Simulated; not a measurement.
# SBeO4, PBE: a self-consistent calculation at fixed positions

Program: an electronic-structure code (development build), plane waves with its own PAW datasets. The cell matches entry 1528540 of the Crystallography Open Database, at 1.028 times its volume per atom.

## Input

Lengths are in Å, energies in eV and positions fractional. Keys for the starting density, mixing and convergence are left out.

```yaml
crystal:
  lattice:
    - [0.0, 4.531833, 0.0]
    - [4.531833, 0.0, 0.0]
    - [2.265916, 2.265916, -3.482143]
  atoms:
    - { symbol: S, position: [0.0, 0.0, 0.0] }
    - { symbol: Be, position: [0.75, 0.25, 0.5] }
    - { symbol: O, position: [0.364, 0.002, 0.74] }
    - { symbol: O, position: [0.998, 0.104, 0.26] }
    - { symbol: O, position: [0.896, 0.258, 0.74] }
    - { symbol: O, position: [0.742, 0.636, 0.26] }
kpoints:
  mp_grid: { grid: [5, 5, 5], shift: [0.0, 0.0, 0.5] }
magnetization:
  spin_polarized: false
scf:
  occupations: { method: fermi_dirac }
  lower_state_search: "off"
hamiltonian:
  pseudopotentials: { kind: paw }
  xc: pbe
basis:
  ecutwfc: 420
```

## Result

- Free energy: -3265.3257 eV per cell, -544.2210 eV per atom (its zero depends on the PAW datasets)
- Energy extrapolated to zero smearing: -3265.3257 eV per cell
- Valence electrons: 32
- k-points at the start of the run: 21
- Spin: not polarised

Electrons near each atom are the smooth valence density's integral over a sphere (radii in Å: S 1.32, Be 1.31, O 0.95). The spheres may overlap, only waves up to 11 Å⁻¹ are summed, and the values aren't ionic charges.

| Atom | Electrons |
|---|---|
| S 1 | 9.49 |
| Be 2 | 5.12 |
| O 3 | 5.97 |
| O 4 | 5.97 |
| O 5 | 5.97 |
| O 6 | 5.97 |

Long-wave Fourier components of the smooth valence density, as its integral over the cell times exp(-iG·r), in electrons:

| h k l | d, Å | Re | Im |
|---|---|---|---|
| 0 1 0 | 3.798 | 8.51 | -5.09 |
| 0 1 1 | 3.798 | 8.51 | 5.09 |
| 1 0 0 | 3.798 | 8.51 | 5.09 |
| 1 0 1 | 3.798 | 8.51 | -5.09 |
| 0 0 1 | 3.482 | 0.90 | 0.00 |
| 1 -1 0 | 3.204 | 3.18 | 0.00 |
| 1 1 1 | 3.204 | 3.18 | 0.00 |
| 1 1 0 | 2.358 | 1.45 | -10.6 |
| 1 1 2 | 2.358 | 1.45 | 10.6 |
| 1 -1 1 | 2.358 | 1.45 | -10.6 |
| 1 -1 -1 | 2.358 | 1.45 | 10.6 |
| 0 2 1 | 2.266 | -5.77 | 0.00 |
| 2 0 1 | 2.266 | -5.77 | 0.00 |
| 0 1 -1 | 2.066 | -3.09 | -2.34 |

This state isn't known to be the ground state.
